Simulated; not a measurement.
# SCrO4, PBE: a self-consistent calculation at fixed positions

Program: an electronic-structure code (development build), plane waves with its own PAW datasets. The cell is a known structure type with other elements put in, at an estimated volume. It was generated, and needn't be a real material.

## Input

Lengths are in Å, energies in eV and positions fractional. Keys for the starting density, mixing and convergence are left out.

```yaml
crystal:
  lattice:
    - [0.0, 4.60945, 0.0]
    - [4.60945, 0.0, 0.0]
    - [2.304725, 2.304725, -3.541783]
  atoms:
    - { symbol: S, position: [0.0, 0.0, 0.0] }
    - { symbol: Cr, position: [0.75, 0.25, 0.5] }
    - { symbol: O, position: [0.364, 0.002, 0.74] }
    - { symbol: O, position: [0.998, 0.104, 0.26] }
    - { symbol: O, position: [0.896, 0.258, 0.74] }
    - { symbol: O, position: [0.742, 0.636, 0.26] }
kpoints:
  mp_grid: { grid: [5, 5, 5], shift: [0.0, 0.0, 0.5] }
magnetization:
  spin_polarized: false
scf:
  occupations: { method: fermi_dirac }
  lower_state_search: "off"
hamiltonian:
  pseudopotentials: { kind: paw }
  xc: pbe
basis:
  ecutwfc: 420
```

## Result

- Free energy: -6540.3380 eV per cell, -1090.0563 eV per atom (its zero depends on the PAW datasets)
- Energy extrapolated to zero smearing: -6540.2963 eV per cell
- Valence electrons: 44
- k-points at the start of the run: 21
- Spin: not polarised

Electrons near each atom are the smooth valence density's integral over a sphere (radii in Å: S 1.32, Cr 1.40, O 0.95). The spheres may overlap, only waves up to 11 Å⁻¹ are summed, and the values aren't ionic charges.

| Atom | Electrons |
|---|---|
| S 1 | 9.19 |
| Cr 2 | 17.85 |
| O 3 | 6.10 |
| O 4 | 6.10 |
| O 5 | 6.10 |
| O 6 | 6.10 |

Long-wave Fourier components of the smooth valence density, as its integral over the cell times exp(-iG·r), in electrons:

| h k l | d, Å | Re | Im |
|---|---|---|---|
| 0 1 0 | 3.864 | 8.72 | -15.1 |
| 0 1 1 | 3.864 | 8.72 | 15.1 |
| 1 0 0 | 3.864 | 8.72 | 15.1 |
| 1 0 1 | 3.864 | 8.72 | -15.1 |
| 0 0 1 | 3.542 | -8.60 | 0.00 |
| 1 1 1 | 3.259 | -5.97 | 0.00 |
| 1 -1 0 | 3.259 | -5.97 | 0.00 |
| 1 1 0 | 2.398 | 9.39 | -10.8 |
| 1 1 2 | 2.398 | 9.39 | 10.8 |
| 1 -1 1 | 2.398 | 9.39 | -10.8 |
| 1 -1 -1 | 2.398 | 9.39 | 10.8 |
| 0 2 1 | 2.305 | 1.78 | 0.00 |
| 2 0 1 | 2.305 | 1.78 | 0.00 |
| 0 1 2 | 2.102 | -3.05 | -4.62 |

This state isn't known to be the ground state.
